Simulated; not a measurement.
# Nb5Ni4P4, a composed functional: a self-consistent calculation at fixed positions

Program: an electronic-structure code (development build), plane waves with its own PAW datasets. The cell is a crystal's, with a point defect. It was generated, and needn't be a real material. It carries a charge of -2 e.

## Input

Lengths are in Å, energies in eV and positions fractional. Keys for the starting density, mixing and convergence are left out.

```yaml
crystal:
  lattice:
    - [-0.022892, 0.04641, 3.493668]
    - [4.858487, -5.061848, 1.649199]
    - [4.862856, 5.043326, -1.713701]
  atoms:
    - { symbol: Nb, position: [0.471496, 0.990827, 0.994009] }
    - { symbol: Nb, position: [0.093052, 0.070464, 0.368336] }
    - { symbol: Ni, position: [0.131567, 0.665361, 0.065954] }
    - { symbol: Nb, position: [0.817934, 0.938132, 0.658583] }
    - { symbol: Nb, position: [0.831484, 0.30061, 0.95499] }
    - { symbol: Ni, position: [0.41605, 0.688575, 0.49863] }
    - { symbol: Nb, position: [0.085512, 0.512453, 0.679457] }
    - { symbol: Ni, position: [0.634979, 0.286132, 0.493647] }
    - { symbol: Ni, position: [0.956969, 0.455511, 0.268989] }
    - { symbol: P, position: [0.180425, 0.172901, 0.673986] }
    - { symbol: P, position: [0.405437, 0.337668, 0.154688] }
    - { symbol: P, position: [0.690103, 0.791013, 0.266164] }
    - { symbol: P, position: [0.576945, 0.682505, 0.815958] }
kpoints:
  mp_grid: { grid: [5, 3, 3], shift: [0.0, 0.5, 0.0] }
magnetization:
  spin_polarized: false
scf:
  occupations: { method: fermi_dirac }
  lower_state_search: "off"
hamiltonian:
  pseudopotentials: { kind: paw }
  xc: { exchange: { rpbe: 0.16, b88: 0.84 }, correlation: pbesol }
total_charge: -2
basis:
  ecutwfc: 420
```

## Result

- Free energy: -49288.0070 eV per cell, -3791.3852 eV per atom (its zero depends on the PAW datasets)
- Energy extrapolated to zero smearing: -49287.8787 eV per cell
- Valence electrons: 159
- k-points at the start of the run: 23
- Spin: not polarised

Electrons near each atom are the smooth valence density's integral over a sphere (radii in Å: Nb 1.40, Ni 1.38, P 1.39). The spheres may overlap, only waves up to 11 Å⁻¹ are summed, and the values aren't ionic charges.

| Atom | Electrons |
|---|---|
| Nb 1 | 11.82 |
| Nb 2 | 11.92 |
| Ni 3 | 18.06 |
| Nb 4 | 11.91 |
| Nb 5 | 12.12 |
| Ni 6 | 18.26 |
| Nb 7 | 12.12 |
| Ni 8 | 18.60 |
| Ni 9 | 18.68 |
| P 10 | 6.02 |
| P 11 | 6.12 |
| P 12 | 5.10 |
| P 13 | 5.62 |

Long-wave Fourier components of the smooth valence density, as the integral over the cell of the density times exp(-iG·r), in electrons:

| h k l | d, Å | Re | Im |
|---|---|---|---|
| 0 1 0 | 7.032 | -18.7 | -0.14 |
| 0 0 1 | 7.008 | -15.2 | -9.48 |
| 0 1 -1 | 5.074 | 4.84 | -4.62 |
| 0 1 1 | 4.860 | -1.25 | 17.7 |
| 0 2 0 | 3.516 | -4.14 | -5.47 |
| 0 0 2 | 3.504 | 24.5 | -8.59 |
| 1 0 0 | 3.329 | 10.4 | 0.81 |
| 1 0 -1 | 3.301 | 19.6 | 3.68 |
| 1 1 -1 | 3.276 | -10.4 | 4.10 |
| 1 1 0 | 3.273 | 7.88 | 0.36 |
| 0 2 -1 | 3.199 | 7.64 | 1.29 |
| 0 1 -2 | 3.192 | -9.03 | -3.89 |
| 0 2 1 | 3.090 | 6.65 | -3.07 |
| 0 1 2 | 3.084 | 21.7 | 9.84 |

This state isn't known to be the ground state. Spin polarisation was switched off, and a magnetic state may lie much lower.
